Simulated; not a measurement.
# Hf2B2Te2, PBE +U with spin-orbit coupling: a self-consistent calculation at fixed positions

Program: an electronic-structure code (development build), plane waves with its own PAW datasets. The cell is a known structure type with other elements put in, at an estimated volume. It was generated, and needn't be a real material.

## Input

Lengths are in Å, energies in eV and positions fractional. Keys for the starting density, mixing and convergence are left out.

```yaml
crystal:
  lattice:
    - [3.5895, 0.0, 0.0]
    - [0.0, 3.5895, 0.0]
    - [0.0, 0.0, 8.227173]
  atoms:
    - { symbol: Hf, position: [0.0, 0.5, 0.259] }
    - { symbol: Hf, position: [0.5, 0.0, 0.741] }
    - { symbol: B, position: [0.0, 0.0, 0.0] }
    - { symbol: B, position: [0.5, 0.5, 0.0] }
    - { symbol: Te, position: [0.0, 0.5, 0.615] }
    - { symbol: Te, position: [0.5, 0.0, 0.385] }
kpoints:
  mp_grid: { grid: [5, 5, 3], shift: [0.0, 0.0, 0.0] }
magnetization:
  noncollinear: true
  spin_orbit: true
scf:
  occupations: { method: fermi_dirac, width: 0.116 }
hamiltonian:
  pseudopotentials: { kind: paw_fr }
  xc: pbe
  hubbard:
    projectors: all-electron-ortho-atomic
    sites: [{ species: Hf, l: d, u_eff: 5.19 }]
basis:
  ecutwfc: 420
```

## Result

- Free energy: -45743.6804 eV per cell, -7623.9467 eV per atom (its zero depends on the PAW datasets)
- Energy extrapolated to zero smearing: -45743.6330 eV per cell
- Valence electrons: 90
- k-points at the start of the run: 12
- Spin: spinor wavefunctions, with every site's spin moment under 0.01 μB

Electrons near each atom are the smooth valence density's integral over a sphere (radii in Å: Hf 1.40, B 1.15, Te 1.40). The spheres may overlap, only waves up to 11 Å⁻¹ are summed, and the values aren't ionic charges.

| Atom | Electrons |
|---|---|
| Hf 1 | 24.05 |
| Hf 2 | 24.05 |
| B 3 | 2.25 |
| B 4 | 2.25 |
| Te 5 | 14.60 |
| Te 6 | 14.60 |

Eigenvalues of the Hubbard occupation matrices (spin and orbital together):

- Hf 1 5d: 0.26 0.26 0.29 0.29 0.31 0.31 0.35 0.35 0.36 0.36
- Hf 2 5d: 0.26 0.26 0.29 0.29 0.31 0.31 0.35 0.35 0.36 0.36

Long-wave Fourier components of the smooth valence density, as its integral over the cell times exp(-iG·r), in electrons:

| h k l | d, Å | Re | Im |
|---|---|---|---|
| 0 0 1 | 8.227 | -19.3 | 0.00 |
| 0 0 2 | 4.114 | -33.9 | 0.00 |
| 0 1 1 | 3.290 | 0.00 | 23.2 |
| 0 1 -1 | 3.290 | 0.00 | -23.2 |
| 1 0 1 | 3.290 | 0.00 | -23.2 |
| 1 0 -1 | 3.290 | 0.00 | 23.2 |
| 0 0 3 | 2.742 | 17.4 | 0.00 |
| 0 1 2 | 2.705 | 0.00 | 13.2 |
| 0 1 -2 | 2.705 | 0.00 | -13.2 |
| 1 0 2 | 2.705 | 0.00 | -13.2 |
| 1 0 -2 | 2.705 | 0.00 | 13.2 |
| 1 1 0 | 2.538 | -44.8 | 0.00 |
| 1 -1 0 | 2.538 | -44.8 | 0.00 |
| 1 1 1 | 2.425 | 14.8 | 0.00 |

This state isn't known to be the ground state.
